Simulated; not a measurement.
# Cu4AgMg, a composed functional: a self-consistent calculation at fixed positions

Program: an electronic-structure code (development build), plane waves with its own PAW datasets. The cell is a known structure type with other elements put in, at an estimated volume. It was generated, and needn't be a real material.

## Input

Lengths are in Å, energies in eV and positions fractional. Keys for the starting density, mixing and convergence are left out.

```yaml
crystal:
  lattice:
    - [0.0, 3.48689962, 3.48689962]
    - [3.48689962, 0.0, 3.48689962]
    - [3.48689962, 3.48689962, 0.0]
  atoms:
    - { symbol: Cu, position: [0.625, 0.625, 0.625] }
    - { symbol: Cu, position: [0.125, 0.625, 0.625] }
    - { symbol: Cu, position: [0.625, 0.625, 0.125] }
    - { symbol: Cu, position: [0.625, 0.125, 0.625] }
    - { symbol: Ag, position: [0.0, 0.0, 0.0] }
    - { symbol: Mg, position: [0.25, 0.25, 0.25] }
kpoints:
  mp_grid: { grid: [5, 5, 5], shift: [0.0, 0.0, 0.0] }
magnetization:
  spin_polarized: false
scf:
  occupations: { method: cold, width: 0.0803 }
  lower_state_search: "off"
hamiltonian:
  pseudopotentials: { kind: paw }
  xc: { exchange: { pbe: 0.6, rpbe: 0.4 }, correlation: pbe }
basis:
  ecutwfc: 420
```

## Result

- Free energy: -36027.9999 eV per cell, -6004.6666 eV per atom (its zero depends on the PAW datasets)
- Energy extrapolated to zero smearing: -36027.9995 eV per cell
- Valence electrons: 105
- k-points at the start of the run: 10
- Spin: not polarised

Electrons near each atom are the smooth valence density's integral over a sphere (radii in Å: Cu 1.40, Ag 1.40, Mg 1.40). The spheres may overlap, only waves up to 11 Å⁻¹ are summed, and the values aren't ionic charges.

| Atom | Electrons |
|---|---|
| Cu 1 | 18.81 |
| Cu 2 | 18.81 |
| Cu 3 | 18.81 |
| Cu 4 | 18.81 |
| Ag 5 | 17.89 |
| Mg 6 | 8.79 |

Long-wave Fourier components of the smooth valence density, as its integral over the cell times exp(-iG·r), in electrons:

| h k l | d, Å | Re | Im |
|---|---|---|---|
| 0 0 1 | 4.026 | -8.02 | 15.0 |
| 0 1 0 | 4.026 | -8.02 | 15.0 |
| 1 0 0 | 4.026 | -8.02 | 15.0 |
| 1 1 1 | 4.026 | -8.02 | -15.0 |
| 0 1 1 | 3.487 | 6.39 | 0.00 |
| 1 0 1 | 3.487 | 6.39 | 0.00 |
| 1 1 0 | 3.487 | 6.39 | 0.00 |
| 0 1 -1 | 2.466 | 17.1 | 0.00 |
| 1 0 -1 | 2.466 | 17.1 | 0.00 |
| 1 1 2 | 2.466 | 17.1 | 0.00 |
| 1 2 1 | 2.466 | 17.1 | 0.00 |
| 1 -1 0 | 2.466 | 17.1 | 0.00 |
| 2 1 1 | 2.466 | 17.1 | 0.00 |
| 1 1 -1 | 2.103 | 25.6 | -22.6 |

This state isn't known to be the ground state.
